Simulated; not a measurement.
# Rh3TbGa2, r2SCAN +U: a self-consistent calculation at fixed positions

Program: an electronic-structure code (development build), plane waves with its own PAW datasets. The cell is a known structure type with other elements put in, then strained and with its atoms displaced. It was generated, and needn't be a real material.

## Input

Lengths are in Å, energies in eV and positions fractional. Keys for the starting density, mixing and convergence are left out.

```yaml
crystal:
  lattice:
    - [4.836029, 7.653099, 0.014608]
    - [-4.452345, 7.431579, -0.124851]
    - [0.064294, -0.029344, 4.026544]
  atoms:
    - { symbol: Rh, position: [0.508775, 0.539281, 0.481343], spin: 1.0 }
    - { symbol: Rh, position: [0.515923, 0.989291, 0.467483], spin: -1.0 }
    - { symbol: Rh, position: [0.014644, 0.507394, 0.460621], spin: 1.0 }
    - { symbol: Tb, position: [0.999779, 0.99793, 0.050985], spin: -6.0 }
    - { symbol: Ga, position: [0.330342, 0.331467, 0.982131] }
    - { symbol: Ga, position: [0.666681, 0.679567, 0.007393] }
kpoints:
  mp_grid: { grid: [3, 3, 5], shift: [0.5, 0.0, 0.0] }
magnetization:
  spin_polarized: true
scf:
  occupations: { method: fermi_dirac }
hamiltonian:
  pseudopotentials: { kind: paw }
  xc: r2scan
  hubbard:
    projectors: all-electron-ortho-atomic
    sites:
      - { species: Rh, l: d, u_eff: 2.3 }
      - { species: Tb, l: f, u_eff: 3.75 }
basis:
  ecutwfc: 500
```

## Result

- Free energy: -36768.1408 eV per cell, -6128.0235 eV per atom (its zero depends on the PAW datasets)
- Energy extrapolated to zero smearing: -36768.0679 eV per cell
- Valence electrons: 96
- k-points at the start of the run: 23
- Spin: collinear
- Total spin moment of the cell: about -3.3 μB

Electrons near each atom are the smooth valence density's integral over a sphere (radii in Å: Rh 1.40, Tb 1.40, Ga 1.40). The spheres may overlap, only waves up to 11 Å⁻¹ are summed, and the values aren't ionic charges. The spin moments are the program's own, from other spheres that don't overlap.

| Atom | Electrons | Spin moment, μB |
|---|---|---|
| Rh 1 | 15.58 | 1.84 |
| Rh 2 | 15.57 | -1.84 |
| Rh 3 | 15.56 | 1.91 |
| Tb 4 | 16.68 | -5.20 |
| Ga 5 | 11.49 | -0.01 |
| Ga 6 | 11.56 | -0.01 |

Long-wave Fourier components of the smooth valence density, as its integral over the cell times exp(-iG·r), in electrons:

| h k l | d, Å | Re | Im |
|---|---|---|---|
| 1 0 0 | 8.081 | -10.6 | 0.92 |
| 0 1 0 | 7.730 | -9.37 | 6.27 |
| 1 1 0 | 7.535 | -12.5 | -1.40 |
| 1 -1 0 | 4.638 | 22.7 | 6.33 |
| 2 1 0 | 4.512 | 23.6 | 5.98 |
| 1 2 0 | 4.328 | 23.8 | 3.21 |
| 2 0 0 | 4.040 | 41.6 | -6.56 |
| 0 0 1 | 4.025 | -4.30 | -10.9 |
| 0 2 0 | 3.865 | 38.2 | -4.27 |
| 2 2 0 | 3.768 | 40.1 | -10.5 |
| 1 0 1 | 3.630 | 16.2 | -4.27 |
| 0 1 -1 | 3.621 | 12.8 | -1.21 |
| 1 0 -1 | 3.576 | 13.2 | 2.71 |
| 1 1 -1 | 3.574 | 14.6 | 2.32 |

This state isn't known to be the ground state. An open f shell has many self-consistent states, and a run often ends in a higher one.
